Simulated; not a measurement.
# Se8Sr4Ge2, PBE: a self-consistent calculation at fixed positions

Program: an electronic-structure code (development build), plane waves with its own PAW datasets. The cell is strained, with displaced atoms. It was generated, and needn't be a real material.

## Input

Lengths are in Å, energies in eV and positions fractional. Keys for the starting density, mixing and convergence are left out.

```yaml
crystal:
  lattice:
    - [-9.953671, 0.029541, 0.018001]
    - [0.008656, -5.102813, 3.59098]
    - [-0.021629, 5.098025, 3.584169]
  atoms:
    - { symbol: Se, position: [0.433344, 0.13393, 0.531829] }
    - { symbol: Se, position: [0.559587, 0.542672, 0.152708] }
    - { symbol: Se, position: [0.047841, 0.10579, 0.595458] }
    - { symbol: Se, position: [0.95285, 0.592839, 0.132219] }
    - { symbol: Sr, position: [0.744824, 0.334177, 0.720397] }
    - { symbol: Sr, position: [0.228895, 0.73452, 0.319949] }
    - { symbol: Se, position: [0.733302, 0.800645, 0.669035] }
    - { symbol: Se, position: [0.274366, 0.685099, 0.848196] }
    - { symbol: Ge, position: [0.731738, 0.748798, 0.33648] }
    - { symbol: Ge, position: [0.235706, 0.278931, 0.771817] }
    - { symbol: Se, position: [0.751048, 0.160735, 0.268377] }
    - { symbol: Se, position: [0.239054, 0.254895, 0.09535] }
    - { symbol: Sr, position: [0.002243, 0.944475, 0.96894] }
    - { symbol: Sr, position: [0.502142, 0.9654, 0.977493] }
kpoints:
  mp_grid: { grid: [2, 3, 3], shift: [0.5, 0.0, 0.0] }
magnetization:
  spin_polarized: false
scf:
  occupations: { method: fermi_dirac }
  lower_state_search: "off"
hamiltonian:
  pseudopotentials: { kind: paw }
  xc: pbe
basis:
  ecutwfc: 420
```

## Result

- Free energy: -66533.0149 eV per cell, -4752.3582 eV per atom (its zero depends on the PAW datasets)
- Energy extrapolated to zero smearing: -66533.0148 eV per cell
- Valence electrons: 196
- k-points at the start of the run: 9
- Spin: not polarised

Electrons near each atom are the smooth valence density's integral over a sphere (radii in Å: Se 1.40, Sr 1.40, Ge 1.40). The spheres may overlap, only waves up to 11 Å⁻¹ are summed, and the values aren't ionic charges.

| Atom | Electrons |
|---|---|
| Se 1 | 15.05 |
| Se 2 | 15.16 |
| Se 3 | 15.21 |
| Se 4 | 15.10 |
| Sr 5 | 8.10 |
| Sr 6 | 8.10 |
| Se 7 | 15.55 |
| Se 8 | 15.17 |
| Ge 9 | 13.55 |
| Ge 10 | 13.52 |
| Se 11 | 15.09 |
| Se 12 | 15.43 |
| Sr 13 | 8.14 |
| Sr 14 | 8.10 |

Long-wave Fourier components of the smooth valence density, as the integral over the cell of the density times exp(-iG·r), in electrons:

| h k l | d, Å | Re | Im |
|---|---|---|---|
| 1 0 0 | 9.954 | -1.19 | -0.56 |
| 0 1 0 | 5.872 | 8.93 | -2.03 |
| 0 0 1 | 5.865 | 9.38 | -4.77 |
| 0 1 -1 | 5.100 | -33.6 | -7.29 |
| 1 0 1 | 5.067 | 28.0 | -15.5 |
| 1 -1 0 | 5.059 | 26.3 | 0.94 |
| 1 1 0 | 5.057 | -19.6 | 1.86 |
| 1 0 -1 | 5.039 | -20.3 | -22.6 |
| 2 0 0 | 4.977 | -34.7 | -7.12 |
| 1 -1 1 | 4.550 | -15.5 | 11.0 |
| 1 1 -1 | 4.528 | -0.14 | 6.04 |
| 2 0 1 | 3.807 | 2.45 | -8.87 |
| 2 -1 0 | 3.798 | 7.30 | 2.59 |
| 2 1 0 | 3.796 | 7.81 | -0.18 |

This state isn't known to be the ground state.
